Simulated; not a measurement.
# SmAl3, a composed functional +U: a self-consistent calculation at fixed positions

Program: an electronic-structure code (development build), plane waves with its own PAW datasets. The cell is a known structure type with other elements put in, at an estimated volume. It was generated, and needn't be a real material.

## Input

Lengths are in Å, energies in eV and positions fractional. Keys for the starting density, mixing and convergence are left out.

```yaml
crystal:
  lattice:
    - [4.412168, 0.0, 0.0]
    - [0.0, 4.412168, 0.0]
    - [0.0, 0.0, 4.412168]
  atoms:
    - { symbol: Sm, position: [0.0, 0.0, 0.0] }
    - { symbol: Al, position: [0.0, 0.5, 0.5] }
    - { symbol: Al, position: [0.5, 0.0, 0.5] }
    - { symbol: Al, position: [0.5, 0.5, 0.0] }
kpoints:
  mp_grid: { grid: [4, 4, 4], shift: [0.5, 0.5, 0.5] }
magnetization:
  spin_polarized: false
scf:
  occupations: { method: fermi_dirac }
hamiltonian:
  pseudopotentials: { kind: paw }
  xc: { exchange: r2scan, correlation: pbe }
  hubbard:
    projectors: all-electron-ortho-atomic
    sites: [{ species: Sm, l: f, u_eff: 5.6 }]
basis:
  ecutwfc: 500
```

## Result

- Free energy: -9873.7043 eV per cell, -2468.4261 eV per atom (its zero depends on the PAW datasets)
- Energy extrapolated to zero smearing: -9873.6632 eV per cell
- Valence electrons: 25
- k-points at the start of the run: 32 (the crystal's symmetry wasn't imposed)
- Spin: not polarised

Electrons near each atom are the smooth valence density's integral over a sphere (radii in Å: Sm 1.40, Al 1.40). The spheres may overlap, only waves up to 11 Å⁻¹ are summed, and the values aren't ionic charges.

| Atom | Electrons |
|---|---|
| Sm 1 | 13.93 |
| Al 2 | 1.88 |
| Al 3 | 1.88 |
| Al 4 | 1.88 |

Eigenvalues of the Hubbard occupation matrices (for one spin):

- Sm 1 4f: 0.00 0.00 0.00 0.00 0.96 0.96 0.96

Long-wave Fourier components of the smooth valence density, as the integral over the cell of the density times exp(-iG·r), in electrons:

| h k l | d, Å | Re | Im |
|---|---|---|---|
| 0 0 1 | 4.412 | 10.4 | 0.00 |
| 0 1 0 | 4.412 | 10.4 | 0.00 |
| 1 0 0 | 4.412 | 10.4 | 0.00 |
| 0 1 1 | 3.120 | 8.48 | 0.00 |
| 0 1 -1 | 3.120 | 8.48 | 0.00 |
| 1 0 1 | 3.120 | 8.48 | 0.00 |
| 1 0 -1 | 3.120 | 8.48 | 0.00 |
| 1 1 0 | 3.120 | 8.48 | 0.00 |
| 1 -1 0 | 3.120 | 8.48 | 0.00 |
| 1 1 1 | 2.547 | 7.60 | 0.00 |
| 1 1 -1 | 2.547 | 7.60 | 0.00 |
| 1 -1 1 | 2.547 | 7.60 | 0.00 |
| 1 -1 -1 | 2.547 | 7.60 | 0.00 |
| 0 0 2 | 2.206 | 5.80 | 0.00 |

This state isn't known to be the ground state. Spin polarisation was switched off, and a magnetic state may lie much lower.
